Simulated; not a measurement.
# LuP2Ni2, a composed functional: a self-consistent calculation at fixed positions

Program: an electronic-structure code (development build), plane waves with its own PAW datasets. The cell is a known structure type with other elements put in, at an estimated volume. It was generated, and needn't be a real material.

## Input

Lengths are in Å, energies in eV and positions fractional. Keys for the starting density, mixing and convergence are left out.

```yaml
crystal:
  lattice:
    - [0.0, 3.812478, 0.0]
    - [3.812478, 0.0, 0.0]
    - [1.906239, 1.906239, -4.57507]
  atoms:
    - { symbol: Lu, position: [0.0, 0.0, 0.0] }
    - { symbol: P, position: [0.375, 0.375, 0.25] }
    - { symbol: P, position: [0.625, 0.625, 0.75] }
    - { symbol: Ni, position: [0.75, 0.25, 0.5] }
    - { symbol: Ni, position: [0.25, 0.75, 0.5] }
kpoints:
  mp_grid: { grid: [5, 5, 4], shift: [0.0, 0.0, 0.0] }
magnetization:
  spin_polarized: false
scf:
  occupations: { method: fermi_dirac }
  lower_state_search: "off"
hamiltonian:
  pseudopotentials: { kind: paw }
  xc:
    exchange: { pbe: { weight: 1.0, kappa: 0.834, mu: 0.1637 } }
    correlation: { pbe: { weight: 1.0, beta: 0.0708 } }
basis:
  ecutwfc: 420
```

## Result

- Free energy: -27781.6697 eV per cell, -5556.3339 eV per atom (its zero depends on the PAW datasets)
- Energy extrapolated to zero smearing: -27781.6402 eV per cell
- Valence electrons: 71
- k-points at the start of the run: 33
- Spin: not polarised

Electrons near each atom are the smooth valence density's integral over a sphere (radii in Å: Lu 1.40, P 1.39, Ni 1.38). The spheres may overlap, only waves up to 11 Å⁻¹ are summed, and the values aren't ionic charges.

| Atom | Electrons |
|---|---|
| Lu 1 | 23.03 |
| P 2 | 5.26 |
| P 3 | 5.26 |
| Ni 4 | 18.42 |
| Ni 5 | 18.42 |

Long-wave Fourier components of the smooth valence density, as its integral over the cell times exp(-iG·r), in electrons:

| h k l | d, Å | Re | Im |
|---|---|---|---|
| 0 0 1 | 4.575 | -10.9 | 0.00 |
| 0 1 0 | 3.519 | 15.4 | 0.00 |
| 0 1 1 | 3.519 | 15.4 | 0.00 |
| 1 0 0 | 3.519 | 15.4 | 0.00 |
| 1 0 1 | 3.519 | 15.4 | 0.00 |
| 1 1 1 | 2.696 | -7.09 | 0.00 |
| 1 -1 0 | 2.696 | -7.09 | 0.00 |
| 0 1 2 | 2.382 | 15.9 | 0.00 |
| 0 1 -1 | 2.382 | 15.9 | 0.00 |
| 1 0 2 | 2.382 | 15.9 | 0.00 |
| 1 0 -1 | 2.382 | 15.9 | 0.00 |
| 1 1 0 | 2.323 | 37.8 | 0.00 |
| 1 1 2 | 2.323 | 37.8 | 0.00 |
| 1 -1 1 | 2.323 | 37.8 | 0.00 |

This state isn't known to be the ground state.
